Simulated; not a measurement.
# V2Te4Cd, PBEsol with spin-orbit coupling: a self-consistent calculation at fixed positions

Program: an electronic-structure code (development build), plane waves with its own PAW datasets. The cell is a known structure type with other elements put in, at an estimated volume. It was generated, and needn't be a real material.

## Input

Lengths are in Å, energies in eV and positions fractional. Keys for the starting density, mixing and convergence are left out.

```yaml
crystal:
  lattice:
    - [0.0, 6.031692, 0.0]
    - [6.031692, 0.0, 0.0]
    - [3.015846, 3.015846, -6.082927]
  atoms:
    - { symbol: V, position: [0.75, 0.25, 0.5] }
    - { symbol: Te, position: [0.375, 0.375, 0.75] }
    - { symbol: Te, position: [0.625, 0.125, 0.25] }
    - { symbol: Te, position: [0.875, 0.875, 0.75] }
    - { symbol: Te, position: [0.125, 0.625, 0.25] }
    - { symbol: Cd, position: [0.0, 0.0, 0.0] }
    - { symbol: V, position: [0.5, 0.5, 0.0] }
kpoints:
  mp_grid: { grid: [4, 4, 3], shift: [0.0, 0.0, 0.5] }
magnetization:
  noncollinear: true
  spin_orbit: true
scf:
  occupations: { method: fermi_dirac }
hamiltonian:
  pseudopotentials: { kind: paw_fr }
  xc: pbesol
basis:
  ecutwfc: 420
```

## Result

- Free energy: -41572.6587 eV per cell, -5938.9512 eV per atom (its zero depends on the PAW datasets)
- Energy extrapolated to zero smearing: -41572.4385 eV per cell
- Valence electrons: 110
- k-points at the start of the run: 26
- Spin: spinor wavefunctions, with every site's spin moment under 0.01 μB

Electrons near each atom are the smooth valence density's integral over a sphere (radii in Å: V 1.40, Te 1.40, Cd 1.40). The spheres may overlap, only waves up to 11 Å⁻¹ are summed, and the values aren't ionic charges.

| Atom | Electrons |
|---|---|
| V 1 | 12.03 |
| Te 2 | 14.24 |
| Te 3 | 14.24 |
| Te 4 | 14.24 |
| Te 5 | 14.24 |
| Cd 6 | 19.02 |
| V 7 | 12.03 |

Long-wave Fourier components of the smooth valence density, as its integral over the cell times exp(-iG·r), in electrons:

| h k l | d, Å | Re | Im |
|---|---|---|---|
| 0 0 1 | 6.083 | 17.8 | 0.00 |
| 0 1 0 | 5.404 | 6.31 | -11.0 |
| 0 1 1 | 5.404 | 6.31 | 11.0 |
| 1 0 0 | 5.404 | 6.31 | 11.0 |
| 1 0 1 | 5.404 | 6.31 | -11.0 |
| 1 1 1 | 4.265 | 16.0 | 0.00 |
| 1 -1 0 | 4.265 | 16.0 | 0.00 |
| 1 1 0 | 3.492 | 32.9 | 42.4 |
| 1 1 2 | 3.492 | 32.9 | -42.4 |
| 1 -1 1 | 3.492 | 32.9 | 42.4 |
| 1 -1 -1 | 3.492 | 32.9 | -42.4 |
| 0 1 2 | 3.365 | 5.46 | -8.88 |
| 0 1 -1 | 3.365 | 5.46 | 8.88 |
| 1 0 2 | 3.365 | 5.46 | 8.88 |

A later search on this cell and these settings reached a state 139 meV per atom lower, so the state above isn't the ground state.
